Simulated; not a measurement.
# N4Ni2, RPBE: a self-consistent calculation at fixed positions

Program: an electronic-structure code (development build), plane waves with its own PAW datasets. The cell is a known structure type with other elements put in, at an estimated volume. It was generated, and needn't be a real material.

## Input

Lengths are in Å, energies in eV and positions fractional. Keys for the starting density, mixing and convergence are left out.

```yaml
crystal:
  lattice:
    - [4.43696983, 0.0, 0.0]
    - [0.0, 4.43696983, 0.0]
    - [0.0, 0.0, 2.94252059]
  atoms:
    - { symbol: "N", position: [0.30369, 0.30369, 0.0] }
    - { symbol: "N", position: [0.19631, 0.80369, 0.5] }
    - { symbol: "N", position: [0.69631, 0.69631, 0.0] }
    - { symbol: "N", position: [0.80369, 0.19631, 0.5] }
    - { symbol: Ni, position: [0.0, 0.0, 0.0] }
    - { symbol: Ni, position: [0.5, 0.5, 0.5] }
kpoints:
  mp_grid: { grid: [4, 4, 6], shift: [0.5, 0.5, 0.0] }
magnetization:
  spin_polarized: false
scf:
  occupations: { method: fermi_dirac, width: 0.0971 }
  lower_state_search: "off"
hamiltonian:
  pseudopotentials: { kind: paw }
  xc: rpbe
total_charge: -2
basis:
  ecutwfc: 420
```

## Result

- Free energy: -13201.7256 eV per cell, -2200.2876 eV per atom (its zero depends on the PAW datasets)
- Energy extrapolated to zero smearing: -13201.6122 eV per cell
- Valence electrons: 58
- k-points at the start of the run: 12
- Spin: not polarised

Electrons near each atom are the smooth valence density's integral over a sphere (radii in Å: N 1.02, Ni 1.38). The spheres may overlap, only waves up to 11 Å⁻¹ are summed, and the values aren't ionic charges.

| Atom | Electrons |
|---|---|
| N 1 | 4.88 |
| N 2 | 4.88 |
| N 3 | 4.88 |
| N 4 | 4.88 |
| Ni 5 | 19.20 |
| Ni 6 | 19.20 |

Long-wave Fourier components of the smooth valence density, as its integral over the cell times exp(-iG·r), in electrons:

| h k l | d, Å | Re | Im |
|---|---|---|---|
| 1 1 0 | 3.137 | 29.0 | 0.00 |
| 1 -1 0 | 3.137 | 29.0 | 0.00 |
| 0 1 1 | 2.452 | 20.5 | 0.00 |
| 0 1 -1 | 2.452 | 20.5 | 0.00 |
| 1 0 1 | 2.452 | 20.5 | 0.00 |
| 1 0 -1 | 2.452 | 20.5 | 0.00 |
| 0 2 0 | 2.219 | 15.1 | 0.00 |
| 2 0 0 | 2.219 | 15.1 | 0.00 |
| 1 1 1 | 2.146 | -8.22 | 0.00 |
| 1 1 -1 | 2.146 | -8.22 | 0.00 |
| 1 -1 1 | 2.146 | 8.22 | 0.00 |
| 1 -1 -1 | 2.146 | 8.22 | 0.00 |
| 1 2 0 | 1.984 | 4.84 | 0.00 |
| 1 -2 0 | 1.984 | -4.84 | 0.00 |

This state isn't known to be the ground state.
